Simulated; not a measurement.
# Pa, a composed functional: a self-consistent calculation at fixed positions

Program: an electronic-structure code (development build), plane waves with its own PAW datasets. The cell is a known structure type with other elements put in, at an estimated volume. It was generated, and needn't be a real material.

## Input

Lengths are in Å, energies in eV and positions fractional. Keys for the starting density, mixing and convergence are left out.

```yaml
crystal:
  lattice:
    - [0.0, 2.352772, 2.352772]
    - [2.352772, 0.0, 2.352772]
    - [2.352772, 2.352772, 0.0]
  atoms:
    - { symbol: Pa, position: [0.0, 0.0, 0.0] }
kpoints:
  mp_grid: { grid: [7, 7, 7], shift: [0.0, 0.0, 0.0] }
magnetization:
  spin_polarized: false
scf:
  occupations: { method: gaussian, width: 0.0114 }
  lower_state_search: "off"
hamiltonian:
  pseudopotentials: { kind: paw }
  xc:
    exchange: { pbe: { weight: 1.0, kappa: 0.684, mu: 0.2653 } }
    correlation: { pbe: { weight: 1.0, beta: 0.0635 } }
basis:
  ecutwfc: 420
```

## Result

- Free energy: -13732.0144 eV per cell, -13732.0144 eV per atom (its zero depends on the PAW datasets)
- Energy extrapolated to zero smearing: -13732.0139 eV per cell
- Valence electrons: 13
- k-points at the start of the run: 20
- Spin: not polarised

Electrons near each atom are the smooth valence density's integral over a sphere (radii in Å: Pa 1.40). The spheres may overlap, only waves up to 11 Å⁻¹ are summed, and the values aren't ionic charges.

| Atom | Electrons |
|---|---|
| Pa 1 | 9.95 |

Long-wave Fourier components of the smooth valence density, as its integral over the cell times exp(-iG·r), in electrons:

| h k l | d, Å | Re | Im |
|---|---|---|---|
| 0 0 1 | 2.717 | 3.82 | 0.00 |
| 0 1 0 | 2.717 | 3.82 | 0.00 |
| 1 0 0 | 2.717 | 3.82 | 0.00 |
| 1 1 1 | 2.717 | 3.82 | 0.00 |
| 0 1 1 | 2.353 | 2.68 | 0.00 |
| 1 0 1 | 2.353 | 2.68 | 0.00 |
| 1 1 0 | 2.353 | 2.68 | 0.00 |
| 0 1 -1 | 1.664 | 0.70 | 0.00 |
| 1 0 -1 | 1.664 | 0.70 | 0.00 |
| 1 1 2 | 1.664 | 0.70 | 0.00 |
| 1 2 1 | 1.664 | 0.70 | 0.00 |
| 1 -1 0 | 1.664 | 0.70 | 0.00 |
| 2 1 1 | 1.664 | 0.70 | 0.00 |
| 0 1 2 | 1.419 | 0.05 | 0.00 |

This state isn't known to be the ground state.
